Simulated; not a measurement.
# Zn2CaSb2, PBE: a self-consistent calculation at fixed positions

Program: an electronic-structure code (development build), plane waves with its own PAW datasets. The cell is strained, with displaced atoms. It was generated, and needn't be a real material.

## Input

Lengths are in Å, energies in eV and positions fractional. Keys for the starting density, mixing and convergence are left out.

```yaml
crystal:
  lattice:
    - [4.556003, -0.062216, -0.167738]
    - [-2.331882, 3.895473, 0.064016]
    - [-0.281918, -0.038528, 7.448669]
  atoms:
    - { symbol: Zn, position: [0.335176, 0.698417, 0.59888] }
    - { symbol: Zn, position: [0.682018, 0.26332, 0.360663] }
    - { symbol: Ca, position: [0.978721, 0.991449, 0.010008] }
    - { symbol: Sb, position: [0.360737, 0.690223, 0.247645] }
    - { symbol: Sb, position: [0.687592, 0.358888, 0.746607] }
kpoints:
  mp_grid: { grid: [5, 5, 3], shift: [0.5, 0.5, 0.5] }
magnetization:
  spin_polarized: false
scf:
  occupations: { method: fermi_dirac }
  lower_state_search: "off"
hamiltonian:
  pseudopotentials: { kind: paw }
  xc: pbe
basis:
  ecutwfc: 420
```

## Result

- Free energy: -21425.5258 eV per cell, -4285.1052 eV per atom (its zero depends on the PAW datasets)
- Energy extrapolated to zero smearing: -21425.5195 eV per cell
- Valence electrons: 64
- k-points at the start of the run: 38
- Spin: not polarised

Electrons near each atom are the smooth valence density's integral over a sphere (radii in Å: Zn 1.40, Ca 1.40, Sb 1.40). The spheres may overlap, only waves up to 11 Å⁻¹ are summed, and the values aren't ionic charges.

| Atom | Electrons |
|---|---|
| Zn 1 | 11.13 |
| Zn 2 | 11.23 |
| Ca 3 | 8.42 |
| Sb 4 | 13.34 |
| Sb 5 | 13.16 |

Long-wave Fourier components of the smooth valence density, as its integral over the cell times exp(-iG·r), in electrons:

| h k l | d, Å | Re | Im |
|---|---|---|---|
| 0 0 1 | 7.433 | -7.56 | -2.57 |
| 1 -1 0 | 3.967 | -18.2 | 3.10 |
| 1 0 0 | 3.870 | -13.1 | 3.05 |
| 0 1 0 | 3.863 | -7.81 | 1.61 |
| 0 0 2 | 3.716 | -13.1 | -1.27 |
| 1 -1 -1 | 3.589 | 5.86 | -4.25 |
| 1 0 -1 | 3.535 | 18.5 | -0.82 |
| 0 1 -1 | 3.445 | 3.97 | 3.56 |
| 1 -1 1 | 3.417 | 25.9 | 0.35 |
| 0 1 1 | 3.411 | 14.0 | -4.66 |
| 1 0 1 | 3.339 | 6.33 | 3.91 |
| 1 -1 -2 | 2.796 | 3.14 | 5.44 |
| 1 0 -2 | 2.779 | 26.5 | -4.38 |
| 0 1 -2 | 2.694 | -2.42 | 1.42 |

This state isn't known to be the ground state.
